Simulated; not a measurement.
# O5CoPb2TeMg, PBE: a self-consistent calculation at fixed positions

Program: an electronic-structure code (development build), plane waves with its own PAW datasets. The cell is a crystal's, with a point defect. It was generated, and needn't be a real material.

## Input

Lengths are in Å, energies in eV and positions fractional. Keys for the starting density, mixing and convergence are left out.

```yaml
crystal:
  lattice:
    - [-0.009403, 4.099975, 4.12966]
    - [4.094171, -0.01037, 4.130627]
    - [4.08082, 4.08759, 0.002981]
  atoms:
    - { symbol: O, position: [0.759881, 0.24317, 0.245892] }
    - { symbol: Co, position: [0.220513, 0.756316, 0.310767] }
    - { symbol: O, position: [0.271457, 0.695984, 0.778543] }
    - { symbol: O, position: [0.760889, 0.273083, 0.71129] }
    - { symbol: O, position: [0.265933, 0.211261, 0.780757] }
    - { symbol: O, position: [0.701249, 0.748512, 0.292543] }
    - { symbol: Pb, position: [0.282533, 0.239212, 0.217008] }
    - { symbol: Pb, position: [0.725032, 0.738424, 0.751198] }
    - { symbol: Te, position: [0.543181, 0.513095, 0.473964] }
    - { symbol: Mg, position: [0.937243, 0.036188, 0.036024] }
kpoints:
  mp_grid: { grid: [4, 4, 4], shift: [0.0, 0.0, 0.0] }
magnetization:
  spin_polarized: false
scf:
  occupations: { method: fermi_dirac, width: 0.0711 }
  lower_state_search: "off"
hamiltonian:
  pseudopotentials: { kind: paw }
  xc: pbe
basis:
  ecutwfc: 420
```

## Result

- Free energy: -40671.2320 eV per cell, -4067.1232 eV per atom (its zero depends on the PAW datasets)
- Energy extrapolated to zero smearing: -40671.1892 eV per cell
- Valence electrons: 101
- k-points at the start of the run: 36
- Spin: not polarised

Electrons near each atom are the smooth valence density's integral over a sphere (radii in Å: O 0.95, Co 1.39, Pb 1.40, Te 1.40, Mg 1.40). The spheres may overlap, only waves up to 11 Å⁻¹ are summed, and the values aren't ionic charges.

| Atom | Electrons |
|---|---|
| O 1 | 5.74 |
| Co 2 | 17.09 |
| O 3 | 5.61 |
| O 4 | 5.76 |
| O 5 | 5.52 |
| O 6 | 6.00 |
| Pb 7 | 11.84 |
| Pb 8 | 11.84 |
| Te 9 | 15.93 |
| Mg 10 | 10.06 |

Long-wave Fourier components of the smooth valence density, as its integral over the cell times exp(-iG·r), in electrons:

| h k l | d, Å | Re | Im |
|---|---|---|---|
| 0 1 0 | 4.751 | -4.71 | 8.54 |
| 1 0 0 | 4.750 | -7.37 | -3.15 |
| 1 1 1 | 4.735 | -6.48 | -7.27 |
| 0 0 1 | 4.731 | -7.93 | -12.2 |
| 1 1 0 | 4.129 | 19.3 | -3.97 |
| 1 0 1 | 4.099 | 1.21 | -2.34 |
| 0 1 1 | 4.092 | 17.9 | -13.4 |
| 2 1 1 | 2.909 | 12.0 | -0.58 |
| 0 1 -1 | 2.908 | 14.1 | -6.09 |
| 1 2 1 | 2.908 | 28.4 | -8.16 |
| 1 0 -1 | 2.905 | 25.3 | 1.24 |
| 1 -1 0 | 2.904 | 12.1 | 0.45 |
| 1 1 2 | 2.888 | 14.9 | 5.86 |
| 1 2 0 | 2.488 | -3.10 | 9.94 |

This state isn't known to be the ground state.
